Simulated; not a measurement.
# CsH2, r2SCAN: a self-consistent calculation at fixed positions

Program: an electronic-structure code (development build), plane waves with its own PAW datasets. The cell is a crystal's, with a point defect. It was generated, and needn't be a real material.

## Input

Lengths are in Å, energies in eV and positions fractional. Keys for the starting density, mixing and convergence are left out.

```yaml
crystal:
  lattice:
    - [-3.242947, 0.108682, 3.169595]
    - [3.191652, 0.059386, 3.1183]
    - [-0.049296, 6.480659, 0.168068]
  atoms:
    - { symbol: Cs, position: [0.518628, 0.527524, 0.513819] }
    - { symbol: H, position: [0.004439, 0.014922, 0.496112] }
    - { symbol: H, position: [0.488842, 0.501607, 0.00812] }
kpoints:
  mp_grid: { grid: [4, 4, 3], shift: [0.5, 0.0, 0.5] }
magnetization:
  spin_polarized: false
scf:
  occupations: { method: fermi_dirac, width: 0.0229 }
  lower_state_search: "off"
hamiltonian:
  pseudopotentials: { kind: paw }
  xc: r2scan
basis:
  ecutwfc: 500
```

## Result

- Free energy: -5715.2343 eV per cell, -1905.0781 eV per atom (its zero depends on the PAW datasets)
- Energy extrapolated to zero smearing: -5715.2277 eV per cell
- Valence electrons: 11
- k-points at the start of the run: 24
- Spin: not polarised

Electrons near each atom are the smooth valence density's integral over a sphere (radii in Å: Cs 1.40, H 0.66). The spheres may overlap, only waves up to 11 Å⁻¹ are summed, and the values aren't ionic charges.

| Atom | Electrons |
|---|---|
| Cs 1 | 6.66 |
| H 2 | 0.54 |
| H 3 | 0.49 |

Long-wave Fourier components of the smooth valence density, as its integral over the cell times exp(-iG·r), in electrons:

| h k l | d, Å | Re | Im |
|---|---|---|---|
| 0 0 1 | 6.473 | -6.73 | 0.50 |
| 1 0 0 | 4.529 | -5.14 | 0.52 |
| 0 1 0 | 4.460 | -5.03 | 0.81 |
| 1 0 1 | 3.798 | 2.55 | -0.90 |
| 0 1 1 | 3.720 | 2.42 | -0.98 |
| 1 0 -1 | 3.630 | 2.47 | -0.17 |
| 0 1 -1 | 3.627 | 2.45 | -0.28 |
| 0 0 2 | 3.237 | 4.98 | -0.65 |
| 1 -1 0 | 3.217 | 4.96 | 0.30 |
| 1 1 0 | 3.140 | 4.64 | -1.00 |
| 1 -1 1 | 2.898 | -2.87 | 0.05 |
| 1 1 1 | 2.885 | -2.65 | 1.09 |
| 1 -1 -1 | 2.864 | -2.78 | -0.34 |
| 1 1 -1 | 2.769 | -2.53 | 0.66 |

This state isn't known to be the ground state.
